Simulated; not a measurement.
# Hg4Y2I2O8, PBEsol: a self-consistent calculation at fixed positions

Program: an electronic-structure code (development build), plane waves with its own PAW datasets. The cell is a slab in vacuum. It was generated, and needn't be a real material.

## Input

Lengths are in Å, energies in eV and positions fractional. Keys for the starting density, mixing and convergence are left out.

```yaml
crystal:
  lattice:
    - [3.910816, 0.0, 0.0]
    - [0.018662, 3.872153, 0.0]
    - [0.0, 0.0, 29.993906]
  atoms:
    - { symbol: Hg, position: [0.46469, 0.529965, 0.110222] }
    - { symbol: Hg, position: [0.371092, 0.546488, 0.408056] }
    - { symbol: Hg, position: [0.371363, 0.563175, 0.269277] }
    - { symbol: Hg, position: [0.369741, 0.664604, 0.555355] }
    - { symbol: "Y", position: [0.972714, 0.056486, 0.179169] }
    - { symbol: "Y", position: [0.779416, 0.09357, 0.484333] }
    - { symbol: I, position: [0.019439, 0.016108, 0.03535] }
    - { symbol: I, position: [0.913986, 0.014422, 0.340548] }
    - { symbol: O, position: [0.445098, 0.05067, 0.142596] }
    - { symbol: O, position: [0.353897, 0.15206, 0.447559] }
    - { symbol: O, position: [0.990492, 0.525129, 0.152717] }
    - { symbol: O, position: [0.801368, 0.612235, 0.452268] }
    - { symbol: O, position: [0.492882, 0.055848, 0.233512] }
    - { symbol: O, position: [0.355988, 0.116092, 0.531089] }
    - { symbol: O, position: [0.967536, 0.572817, 0.23496] }
    - { symbol: O, position: [0.834187, 0.655551, 0.527188] }
kpoints:
  mp_grid: { grid: [5, 5, 1], shift: [0.0, 0.5, 0.0] }
magnetization:
  spin_polarized: false
scf:
  occupations: { method: fermi_dirac }
  lower_state_search: "off"
hamiltonian:
  pseudopotentials: { kind: paw }
  xc: pbesol
basis:
  ecutwfc: 420
```

## Result

- Free energy: -81605.3876 eV per cell, -5100.3367 eV per atom (its zero depends on the PAW datasets)
- Energy extrapolated to zero smearing: -81605.2268 eV per cell
- Valence electrons: 184
- k-points at the start of the run: 13
- Spin: not polarised

Electrons near each atom are the smooth valence density's integral over a sphere (radii in Å: Hg 1.40, Y 1.40, I 1.40, O 0.95). The spheres may overlap, only waves up to 11 Å⁻¹ are summed, and the values aren't ionic charges.

| Atom | Electrons |
|---|---|
| Hg 1 | 18.55 |
| Hg 2 | 18.67 |
| Hg 3 | 18.71 |
| Hg 4 | 18.96 |
| Y 5 | 9.27 |
| Y 6 | 9.50 |
| I 7 | 14.93 |
| I 8 | 15.00 |
| O 9 | 5.66 |
| O 10 | 5.72 |
| O 11 | 5.70 |
| O 12 | 5.64 |
| O 13 | 5.46 |
| O 14 | 5.70 |
| O 15 | 5.57 |
| O 16 | 5.64 |

Long-wave Fourier components of the smooth valence density, as its integral over the cell times exp(-iG·r), in electrons:

| h k l | d, Å | Re | Im |
|---|---|---|---|
| 0 0 1 | 29.994 | -36.0 | -88.4 |
| 0 0 2 | 14.997 | 25.0 | -18.3 |
| 0 0 3 | 9.998 | -31.2 | -10.2 |
| 0 0 4 | 7.498 | 9.75 | -16.5 |
| 0 0 5 | 5.999 | -7.54 | 4.95 |
| 0 0 6 | 4.999 | -14.0 | -9.24 |
| 0 0 7 | 4.285 | 26.6 | 22.1 |
| 1 0 0 | 3.911 | -16.2 | -22.2 |
| 1 0 1 | 3.878 | 9.35 | 8.60 |
| 1 0 -1 | 3.878 | 26.0 | 1.04 |
| 0 1 0 | 3.872 | -13.5 | 16.5 |
| 0 1 1 | 3.840 | 13.1 | -3.08 |
| 0 1 -1 | 3.840 | 10.7 | -21.6 |
| 1 0 2 | 3.784 | -9.15 | 7.19 |

This state isn't known to be the ground state.
